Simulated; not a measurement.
# PdH4K2, a composed functional: a self-consistent calculation at fixed positions

Program: an electronic-structure code (development build), plane waves with its own PAW datasets. The cell is a known structure type with other elements put in, at an estimated volume. It was generated, and needn't be a real material.

## Input

Lengths are in Å, energies in eV and positions fractional. Keys for the starting density, mixing and convergence are left out.

```yaml
crystal:
  lattice:
    - [0.0, 3.902374, 0.0]
    - [3.902374, 0.0, 0.0]
    - [1.951187, 1.951187, -6.368877]
  atoms:
    - { symbol: Pd, position: [0.0, 0.0, 0.0] }
    - { symbol: H, position: [0.151, 0.151, 0.698] }
    - { symbol: H, position: [0.849, 0.849, 0.302] }
    - { symbol: K, position: [0.352, 0.352, 0.296] }
    - { symbol: K, position: [0.648, 0.648, 0.704] }
    - { symbol: H, position: [0.0, 0.5, 0.0] }
    - { symbol: H, position: [0.5, 0.0, 0.0] }
kpoints:
  mp_grid: { grid: [3, 3, 2], shift: [0, 0, 0] }
magnetization:
  spin_polarized: false
scf:
  occupations: { method: methfessel_paxton, width: 0.1233 }
hamiltonian:
  pseudopotentials: { kind: paw }
  xc: { preset: r2scan0, exx: 0.062 }
basis:
  ecutwfc: 500
```

## Result

The hybrid ran on the mesh above. Its free energy and density were then corrected to a 5×5×3 mesh, by adding the change that an r2SCAN run showed between the two meshes.

- Free energy: -10135.5408 eV per cell, -1447.9344 eV per atom (its zero depends on the PAW datasets)
- Valence electrons: 40
- k-points at the start of the run: 8
- Spin: not polarised

Electrons near each atom are the smooth valence density's integral over a sphere (radii in Å: Pd 1.40, H 0.66, K 1.40). The spheres may overlap, only waves up to 11 Å⁻¹ are summed, and the values aren't ionic charges.

| Atom | Electrons |
|---|---|
| Pd 1 | 17.28 |
| H 2 | 0.63 |
| H 3 | 0.63 |
| K 4 | 7.89 |
| K 5 | 7.89 |
| H 6 | 0.62 |
| H 7 | 0.62 |

Long-wave Fourier components of the smooth valence density, as its integral over the cell times exp(-iG·r), in electrons:

| h k l | d, Å | Re | Im |
|---|---|---|---|
| 0 0 1 | 6.369 | 13.3 | 0.00 |
| 0 1 0 | 3.731 | 7.29 | 0.00 |
| 0 1 1 | 3.731 | 7.29 | 0.00 |
| 1 0 0 | 3.731 | 7.29 | 0.00 |
| 1 0 1 | 3.731 | 7.29 | 0.00 |
| 0 0 2 | 3.184 | 3.35 | 0.00 |
| 0 1 2 | 2.873 | 18.9 | 0.00 |
| 0 1 -1 | 2.873 | 18.9 | 0.00 |
| 1 0 2 | 2.873 | 18.9 | 0.00 |
| 1 0 -1 | 2.873 | 18.9 | 0.00 |
| 1 1 1 | 2.759 | 20.2 | 0.00 |
| 1 -1 0 | 2.759 | 20.2 | 0.00 |
| 1 1 0 | 2.532 | 5.83 | 0.00 |
| 1 1 2 | 2.532 | 5.83 | 0.00 |

This state isn't known to be the ground state.
